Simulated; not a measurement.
# Cs2Hg2Cl6, r2SCAN: a self-consistent calculation at fixed positions

Program: an electronic-structure code (development build), plane waves with its own PAW datasets. The cell is disordered. It was generated, and needn't be a real material.

## Input

Lengths are in Å, energies in eV and positions fractional. Keys for the starting density, mixing and convergence are left out.

```yaml
crystal:
  lattice:
    - [7.238439, -1.37692, 0.130082]
    - [-0.73875, 7.008312, -0.716675]
    - [0.450208, -0.564955, 7.296216]
  atoms:
    - { symbol: Cs, position: [0.001284, 0.892814, 0.148349] }
    - { symbol: Cs, position: [0.572677, 0.083469, 0.855349] }
    - { symbol: Hg, position: [0.725911, 0.600034, 0.719054] }
    - { symbol: Hg, position: [0.307273, 0.330729, 0.481052] }
    - { symbol: Cl, position: [0.37134, 0.509124, 0.970474] }
    - { symbol: Cl, position: [0.048179, 0.404097, 0.788488] }
    - { symbol: Cl, position: [0.001364, 0.967588, 0.650716] }
    - { symbol: Cl, position: [0.201156, 0.700236, 0.592386] }
    - { symbol: Cl, position: [0.574914, 0.69697, 0.413566] }
    - { symbol: Cl, position: [0.592057, 0.064001, 0.351705] }
kpoints:
  mp_grid: { grid: [3, 3, 3], shift: [0.0, 0.5, 0.0] }
magnetization:
  spin_polarized: false
scf:
  occupations: { method: fermi_dirac }
  lower_state_search: "off"
hamiltonian:
  pseudopotentials: { kind: paw }
  xc: r2scan
basis:
  ecutwfc: 500
```

## Result

- Free energy: -45535.5476 eV per cell, -4553.5548 eV per atom (its zero depends on the PAW datasets)
- Energy extrapolated to zero smearing: -45535.4447 eV per cell
- Valence electrons: 100
- k-points at the start of the run: 14
- Spin: not polarised

Electrons near each atom are the smooth valence density's integral over a sphere (radii in Å: Cs 1.40, Hg 1.40, Cl 1.28). The spheres may overlap, only waves up to 11 Å⁻¹ are summed, and the values aren't ionic charges.

| Atom | Electrons |
|---|---|
| Cs 1 | 6.66 |
| Cs 2 | 6.67 |
| Hg 3 | 18.36 |
| Hg 4 | 18.34 |
| Cl 5 | 6.09 |
| Cl 6 | 6.08 |
| Cl 7 | 6.10 |
| Cl 8 | 6.10 |
| Cl 9 | 6.09 |
| Cl 10 | 6.10 |

Long-wave Fourier components of the smooth valence density, as its integral over the cell times exp(-iG·r), in electrons:

| h k l | d, Å | Re | Im |
|---|---|---|---|
| 0 0 1 | 7.201 | -23.4 | 23.1 |
| 1 0 0 | 7.049 | -9.54 | -2.09 |
| 0 1 0 | 6.689 | -15.4 | 3.10 |
| 1 -1 0 | 5.709 | 26.2 | -1.12 |
| 0 1 -1 | 5.360 | 12.6 | 21.6 |
| 1 0 1 | 5.146 | -4.66 | 15.7 |
| 1 0 -1 | 4.935 | 17.2 | 4.07 |
| 1 -1 1 | 4.909 | -7.27 | 1.99 |
| 0 1 1 | 4.543 | 0.10 | -12.1 |
| 1 1 0 | 4.293 | -11.5 | 10.4 |
| 1 -1 -1 | 4.137 | -21.8 | -3.26 |
| 1 1 -1 | 3.824 | -2.92 | 2.60 |
| 0 0 2 | 3.601 | -0.19 | 1.69 |
| 1 1 1 | 3.564 | 21.9 | -8.63 |

This state isn't known to be the ground state.
